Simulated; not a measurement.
# Ni2O6La2, a composed functional: a self-consistent calculation at fixed positions

Program: an electronic-structure code (development build), plane waves with its own PAW datasets. The cell is a known structure type with other elements put in, at an estimated volume. It was generated, and needn't be a real material.

## Input

Lengths are in Å, energies in eV and positions fractional. Keys for the starting density, mixing and convergence are left out.

```yaml
crystal:
  lattice:
    - [2.69789448, 1.55763298, 4.35876293]
    - [-2.69789448, 1.55763298, 4.35876293]
    - [0.0, -3.11525589, 4.35876293]
  atoms:
    - { symbol: Ni, position: [0.0, 0.0, 0.0] }
    - { symbol: Ni, position: [0.5, 0.5, 0.5] }
    - { symbol: O, position: [0.8048, 0.6952, 0.25] }
    - { symbol: O, position: [0.25, 0.8048, 0.6952] }
    - { symbol: O, position: [0.6952, 0.25, 0.8048] }
    - { symbol: O, position: [0.1952, 0.3048, 0.75] }
    - { symbol: O, position: [0.75, 0.1952, 0.3048] }
    - { symbol: O, position: [0.3048, 0.75, 0.1952] }
    - { symbol: La, position: [0.25, 0.25, 0.25] }
    - { symbol: La, position: [0.75, 0.75, 0.75] }
kpoints:
  mp_grid: { grid: [4, 4, 4], shift: [0.0, 0.0, 0.0] }
magnetization:
  spin_polarized: false
scf:
  occupations: { method: fermi_dirac }
  lower_state_search: "off"
hamiltonian:
  pseudopotentials: { kind: paw }
  xc: { exchange: { pbe: 0.2, b88: 0.8 }, correlation: pbe }
basis:
  ecutwfc: 420
```

## Result

- Free energy: -27648.7071 eV per cell, -2764.8707 eV per atom (its zero depends on the PAW datasets)
- Energy extrapolated to zero smearing: -27648.6425 eV per cell
- Valence electrons: 94
- k-points at the start of the run: 13
- Spin: not polarised

Electrons near each atom are the smooth valence density's integral over a sphere (radii in Å: Ni 1.38, O 0.95, La 1.40). The spheres may overlap, only waves up to 11 Å⁻¹ are summed, and the values aren't ionic charges.

| Atom | Electrons |
|---|---|
| Ni 1 | 18.68 |
| Ni 2 | 18.68 |
| O 3 | 5.70 |
| O 4 | 5.70 |
| O 5 | 5.70 |
| O 6 | 5.70 |
| O 7 | 5.70 |
| O 8 | 5.70 |
| La 9 | 8.27 |
| La 10 | 8.27 |

Long-wave Fourier components of the smooth valence density, as its integral over the cell times exp(-iG·r), in electrons:

| h k l | d, Å | Re | Im |
|---|---|---|---|
| 1 1 0 | 3.802 | 27.1 | 0.00 |
| 0 1 1 | 3.802 | 27.1 | 0.00 |
| 1 0 1 | 3.802 | 27.1 | 0.00 |
| 0 1 -1 | 2.698 | 22.8 | 0.00 |
| 1 0 -1 | 2.698 | 22.8 | 0.00 |
| 1 -1 0 | 2.698 | 22.8 | 0.00 |
| 1 2 1 | 2.679 | 24.6 | 0.00 |
| 2 1 1 | 2.679 | 24.6 | 0.00 |
| 1 1 2 | 2.679 | 24.6 | 0.00 |
| 1 2 0 | 2.294 | 9.45 | 0.00 |
| 2 1 0 | 2.294 | -9.45 | 0.00 |
| 0 1 2 | 2.294 | 9.45 | 0.00 |
| 0 2 1 | 2.294 | -9.45 | 0.00 |
| 1 0 2 | 2.294 | -9.45 | 0.00 |

This state isn't known to be the ground state.
